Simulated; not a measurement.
# OH2, PBE: a self-consistent calculation at fixed positions

Program: an electronic-structure code (development build), plane waves with its own PAW datasets. The system is an isolated atom, molecule or cluster in a periodic box.

## Input

Lengths are in Å, energies in eV and positions fractional. Keys for the starting density, mixing and convergence are left out.

```yaml
crystal:
  lattice:
    - [9.437707, 0.0, 0.0]
    - [0.0, 10.227021, 0.0]
    - [0.0, 0.0, 9.324892]
  atoms:
    - { symbol: O, position: [0.533396609, 0.512003128, 0.476392045] }
    - { symbol: H, position: [0.495197804, 0.430591305, 0.472248479] }
    - { symbol: H, position: [0.466603391, 0.569408695, 0.527751521] }
kpoints:
  mp_grid: { grid: [1, 1, 1], shift: [0.0, 0.0, 0.0] }
magnetization:
  spin_polarized: false
scf:
  occupations: { method: fixed }
  lower_state_search: "off"
hamiltonian:
  pseudopotentials: { kind: paw }
  xc: pbe
basis:
  ecutwfc: 420
```

## Result

- Free energy: -599.1052 eV per cell, -199.7017 eV per atom (its zero depends on the PAW datasets)
- Valence electrons: 8
- k-points at the start of the run: 1
- Spin: not polarised

Electrons near each atom are the smooth valence density's integral over a sphere (radii in Å: O 0.95, H 0.66). The spheres may overlap, only waves up to 11 Å⁻¹ are summed, and the values aren't ionic charges.

| Atom | Electrons |
|---|---|
| O 1 | 6.00 |
| H 2 | 1.22 |
| H 3 | 1.00 |

Long-wave Fourier components of the smooth valence density, as its integral over the cell times exp(-iG·r), in electrons:

| h k l | d, Å | Re | Im |
|---|---|---|---|
| 0 1 0 | 10.227 | -7.61 | 0.49 |
| 1 0 0 | 9.438 | -7.52 | 1.17 |
| 0 0 1 | 9.325 | -7.57 | -0.94 |
| 1 1 0 | 6.936 | 7.11 | -1.60 |
| 1 -1 0 | 6.936 | 7.22 | -0.69 |
| 0 1 1 | 6.891 | 7.21 | 0.45 |
| 0 1 -1 | 6.891 | 7.20 | -1.36 |
| 1 0 1 | 6.633 | 7.30 | -0.23 |
| 1 0 -1 | 6.633 | 6.93 | -2.00 |
| 1 1 1 | 5.565 | -6.92 | 0.68 |
| 1 1 -1 | 5.565 | -6.55 | 2.34 |
| 1 -1 1 | 5.565 | -7.01 | -0.22 |
| 1 -1 -1 | 5.565 | -6.66 | 1.54 |
| 0 2 0 | 5.114 | 6.58 | -0.88 |

This state isn't known to be the ground state.
